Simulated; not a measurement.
# Sr2F12Pb2, a composed functional: a self-consistent calculation at fixed positions

Program: an electronic-structure code (development build), plane waves with its own PAW datasets. The cell is a slab in vacuum. It was generated, and needn't be a real material.

## Input

Lengths are in Å, energies in eV and positions fractional. Keys for the starting density, mixing and convergence are left out.

```yaml
crystal:
  lattice:
    - [5.335345, 0.0, 0.0]
    - [0.239591, -8.948922, 0.0]
    - [0.0, 0.0, 20.91376809]
  atoms:
    - { symbol: Sr, position: [0.97248, 0.004854, 0.46624944] }
    - { symbol: Sr, position: [0.994139, 0.498087, 0.45762277] }
    - { symbol: F, position: [0.170223, 0.263773, 0.50268853] }
    - { symbol: F, position: [0.804133, 0.742815, 0.5086584] }
    - { symbol: F, position: [0.763783, 0.253012, 0.40643082] }
    - { symbol: F, position: [0.182326, 0.761135, 0.41218864] }
    - { symbol: F, position: [0.809768, 0.761308, 0.41275359] }
    - { symbol: F, position: [0.169857, 0.263502, 0.41559303] }
    - { symbol: F, position: [0.149171, 0.741721, 0.50923108] }
    - { symbol: F, position: [0.796978, 0.245082, 0.51223536] }
    - { symbol: F, position: [0.994325, 0.511911, 0.58426071] }
    - { symbol: F, position: [0.499963, 0.014096, 0.46234434] }
    - { symbol: F, position: [0.495087, 0.014667, 0.59356918] }
    - { symbol: F, position: [0.467125, 0.515517, 0.5780401] }
    - { symbol: Pb, position: [0.465851, 0.247221, 0.57295248] }
    - { symbol: Pb, position: [0.486597, 0.745055, 0.58483494] }
kpoints:
  mp_grid: { grid: [4, 2, 1], shift: [0.5, 0.0, 0.0] }
magnetization:
  spin_polarized: false
scf:
  occupations: { method: methfessel_paxton, width: 0.0277 }
  lower_state_search: "off"
hamiltonian:
  pseudopotentials: { kind: paw }
  xc: { exchange: r2scan, correlation: pbesol }
efield:
  axis: 3
  dipole_correction: true
basis:
  ecutwfc: 500
```

## Result

- Free energy: -40725.3215 eV per cell, -2545.3326 eV per atom (its zero depends on the PAW datasets)
- Energy extrapolated to zero smearing: -40725.3205 eV per cell
- Valence electrons: 132
- k-points at the start of the run: 4
- Spin: not polarised

Electrons near each atom are the smooth valence density's integral over a sphere (radii in Å: Sr 1.40, F 0.96, Pb 1.40). The spheres may overlap, only waves up to 11 Å⁻¹ are summed, and the values aren't ionic charges.

| Atom | Electrons |
|---|---|
| Sr 1 | 7.92 |
| Sr 2 | 7.94 |
| F 3 | 6.70 |
| F 4 | 6.67 |
| F 5 | 6.54 |
| F 6 | 6.52 |
| F 7 | 6.53 |
| F 8 | 6.56 |
| F 9 | 6.66 |
| F 10 | 6.73 |
| F 11 | 6.63 |
| F 12 | 6.66 |
| F 13 | 6.73 |
| F 14 | 6.74 |
| Pb 15 | 11.88 |
| Pb 16 | 11.83 |

Long-wave Fourier components of the smooth valence density, as the integral over the cell of the density times exp(-iG·r), in electrons:

| h k l | d, Å | Re | Im |
|---|---|---|---|
| 0 0 1 | 20.914 | -119 | 4.09 |
| 0 0 2 | 10.457 | 86.0 | -6.46 |
| 0 1 0 | 8.949 | -0.95 | -0.47 |
| 0 1 1 | 8.227 | -1.10 | -3.72 |
| 0 1 -1 | 8.227 | 1.95 | 5.38 |
| 0 0 3 | 6.971 | -42.7 | 6.21 |
| 0 1 2 | 6.799 | 3.26 | 6.68 |
| 0 1 -2 | 6.799 | -1.18 | -10.1 |
| 0 1 3 | 5.500 | -4.81 | -8.35 |
| 0 1 -3 | 5.500 | -1.43 | 13.5 |
| 1 0 0 | 5.333 | -0.26 | -0.56 |
| 0 0 4 | 5.228 | 2.63 | -3.63 |
| 1 0 1 | 5.168 | 1.02 | -18.6 |
| 1 0 -1 | 5.168 | -4.61 | 19.5 |

This state isn't known to be the ground state.
